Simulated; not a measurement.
# F6PtCd, PBE: a self-consistent calculation at fixed positions

Program: an electronic-structure code (development build), plane waves with its own PAW datasets. The cell is a known structure type with other elements put in, then strained and with its atoms displaced. It was generated, and needn't be a real material.

## Input

Lengths are in Å, energies in eV and positions fractional. Keys for the starting density, mixing and convergence are left out.

```yaml
crystal:
  lattice:
    - [5.111327, -0.016349, 0.016638]
    - [-2.569822, 4.527854, -0.028295]
    - [0.024944, -3.034611, 4.857242]
  atoms:
    - { symbol: F, position: [0.268942, 0.922577, 0.816626] }
    - { symbol: F, position: [0.835973, 0.103928, 0.736635] }
    - { symbol: F, position: [0.653257, 0.551972, 0.764091] }
    - { symbol: F, position: [0.7454, 0.104423, 0.227766] }
    - { symbol: F, position: [0.119599, 0.878338, 0.215646] }
    - { symbol: F, position: [0.373882, 0.530653, 0.251762] }
    - { symbol: Pt, position: [0.980457, 0.968827, 0.990645] }
    - { symbol: Cd, position: [0.479925, 0.036019, 0.466978] }
kpoints:
  mp_grid: { grid: [4, 5, 4], shift: [0.0, 0.5, 0.0] }
magnetization:
  spin_polarized: false
scf:
  occupations: { method: fermi_dirac }
  lower_state_search: "off"
hamiltonian:
  pseudopotentials: { kind: paw }
  xc: pbe
basis:
  ecutwfc: 420
```

## Result

- Free energy: -25620.9746 eV per cell, -3202.6218 eV per atom (its zero depends on the PAW datasets)
- Energy extrapolated to zero smearing: -25620.9745 eV per cell
- Valence electrons: 80
- k-points at the start of the run: 42
- Spin: not polarised

Electrons near each atom are the smooth valence density's integral over a sphere (radii in Å: F 0.96, Pt 1.40, Cd 1.40). The spheres may overlap, only waves up to 11 Å⁻¹ are summed, and the values aren't ionic charges.

| Atom | Electrons |
|---|---|
| F 1 | 6.77 |
| F 2 | 6.66 |
| F 3 | 6.91 |
| F 4 | 6.81 |
| F 5 | 6.88 |
| F 6 | 6.67 |
| Pt 7 | 18.11 |
| Cd 8 | 19.23 |

Long-wave Fourier components of the smooth valence density, as the integral over the cell of the density times exp(-iG·r), in electrons:

| h k l | d, Å | Re | Im |
|---|---|---|---|
| 0 0 1 | 4.844 | 2.71 | -3.01 |
| 0 1 -1 | 4.326 | 1.03 | 9.55 |
| 1 -1 0 | 4.253 | -1.06 | -5.14 |
| 1 0 0 | 4.245 | -3.67 | 1.44 |
| 0 1 0 | 3.822 | 34.8 | 1.73 |
| 1 -1 1 | 3.819 | 30.0 | 5.46 |
| 1 0 -1 | 3.785 | 34.6 | -2.05 |
| 0 1 -2 | 2.844 | 17.8 | -7.36 |
| 1 0 1 | 2.813 | 16.0 | 3.16 |
| 1 -1 -1 | 2.803 | 16.1 | -3.52 |
| 1 -2 1 | 2.603 | 4.08 | 2.68 |
| 1 1 -1 | 2.588 | 8.23 | 1.03 |
| 2 -1 0 | 2.556 | 5.76 | 4.40 |
| 1 -1 2 | 2.446 | 2.03 | -10.6 |

This state isn't known to be the ground state.
